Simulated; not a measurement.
# BeCu, PBE: a self-consistent calculation at fixed positions

Program: an electronic-structure code (development build), plane waves with its own PAW datasets. The cell matches entry 9008807 of the Crystallography Open Database, at 1.044 times its volume per atom.

## Input

Lengths are in Å, energies in eV and positions fractional. Keys for the starting density, mixing and convergence are left out.

```yaml
crystal:
  lattice:
    - [2.736854, 0.0, 0.0]
    - [0.0, 2.736854, 0.0]
    - [0.0, 0.0, 2.736854]
  atoms:
    - { symbol: Be, position: [0.0, 0.0, 0.0] }
    - { symbol: Cu, position: [0.5, 0.5, 0.5] }
kpoints:
  mp_grid: { grid: [7, 7, 7], shift: [0.5, 0.5, 0.5] }
magnetization:
  spin_polarized: false
scf:
  occupations: { method: fermi_dirac }
  lower_state_search: "off"
hamiltonian:
  pseudopotentials: { kind: paw }
  xc: pbe
basis:
  ecutwfc: 420
```

## Result

- Free energy: -6718.1141 eV per cell, -3359.0570 eV per atom (its zero depends on the PAW datasets)
- Energy extrapolated to zero smearing: -6718.1030 eV per cell
- Valence electrons: 21
- k-points at the start of the run: 20
- Spin: not polarised

Electrons near each atom are the smooth valence density's integral over a sphere (radii in Å: Be 1.31, Cu 1.40). The spheres may overlap, only waves up to 11 Å⁻¹ are summed, and the values aren't ionic charges.

| Atom | Electrons |
|---|---|
| Be 1 | 2.07 |
| Cu 2 | 18.86 |

Long-wave Fourier components of the smooth valence density, as its integral over the cell times exp(-iG·r), in electrons:

| h k l | d, Å | Re | Im |
|---|---|---|---|
| 0 0 1 | 2.737 | -13.5 | 0.00 |
| 0 1 0 | 2.737 | -13.5 | 0.00 |
| 1 0 0 | 2.737 | -13.5 | 0.00 |
| 0 1 1 | 1.935 | 11.0 | 0.00 |
| 0 1 -1 | 1.935 | 11.0 | 0.00 |
| 1 0 1 | 1.935 | 11.0 | 0.00 |
| 1 0 -1 | 1.935 | 11.0 | 0.00 |
| 1 1 0 | 1.935 | 11.0 | 0.00 |
| 1 -1 0 | 1.935 | 11.0 | 0.00 |
| 1 1 1 | 1.580 | -9.15 | 0.00 |
| 1 1 -1 | 1.580 | -9.15 | 0.00 |
| 1 -1 1 | 1.580 | -9.15 | 0.00 |
| 1 -1 -1 | 1.580 | -9.15 | 0.00 |
| 0 0 2 | 1.368 | 7.58 | 0.00 |

This state isn't known to be the ground state.
